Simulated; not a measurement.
# CoW2B2, PBEsol: a self-consistent calculation at fixed positions

Program: an electronic-structure code (development build), plane waves with its own PAW datasets. The cell matches entry 1510989 of the Crystallography Open Database, at 1.013 times its volume per atom.

## Input

Lengths are in Å, energies in eV and positions fractional. Keys for the starting density, mixing and convergence are left out.

```yaml
crystal:
  lattice:
    - [0.0, 0.0, 3.191055]
    - [3.55315, -2.292096, 1.595528]
    - [3.55315, 2.292096, -1.595528]
  atoms:
    - { symbol: Co, position: [0.0, 0.0, 0.0] }
    - { symbol: W, position: [0.5, 0.705, 0.705] }
    - { symbol: W, position: [0.5, 0.295, 0.295] }
    - { symbol: B, position: [0.8, 0.7, 0.3] }
    - { symbol: B, position: [0.2, 0.3, 0.7] }
kpoints:
  mp_grid: { grid: [7, 5, 5], shift: [0.5, 0.5, 0.5] }
magnetization:
  spin_polarized: false
scf:
  occupations: { method: fermi_dirac }
  lower_state_search: "off"
hamiltonian:
  pseudopotentials: { kind: paw }
  xc: pbesol
basis:
  ecutwfc: 420
```

## Result

- Free energy: -25914.0617 eV per cell, -5182.8123 eV per atom (its zero depends on the PAW datasets)
- Energy extrapolated to zero smearing: -25914.0209 eV per cell
- Valence electrons: 51
- k-points at the start of the run: 54
- Spin: not polarised

Electrons near each atom are the smooth valence density's integral over a sphere (radii in Å: Co 1.39, W 1.40, B 1.15). The spheres may overlap, only waves up to 11 Å⁻¹ are summed, and the values aren't ionic charges.

| Atom | Electrons |
|---|---|
| Co 1 | 17.65 |
| W 2 | 12.75 |
| W 3 | 12.75 |
| B 4 | 3.25 |
| B 5 | 3.25 |

Long-wave Fourier components of the smooth valence density, as its integral over the cell times exp(-iG·r), in electrons:

| h k l | d, Å | Re | Im |
|---|---|---|---|
| 0 0 1 | 3.852 | 7.72 | 0.00 |
| 0 1 0 | 3.852 | 7.72 | 0.00 |
| 0 1 1 | 3.553 | 2.41 | 0.00 |
| 1 0 -1 | 2.911 | 13.8 | 0.00 |
| 1 1 0 | 2.911 | 13.8 | 0.00 |
| 1 0 0 | 2.619 | 0.09 | 0.00 |
| 1 1 -1 | 2.619 | 0.09 | 0.00 |
| 0 1 -1 | 2.292 | 19.3 | 0.00 |
| 1 1 1 | 2.108 | 17.6 | 0.00 |
| 1 0 -2 | 2.108 | 17.6 | 0.00 |
| 1 2 0 | 2.108 | 17.6 | 0.00 |
| 1 -1 -1 | 2.108 | 17.6 | 0.00 |
| 0 1 2 | 2.104 | 16.0 | 0.00 |
| 0 2 1 | 2.104 | 16.0 | 0.00 |

This state isn't known to be the ground state.
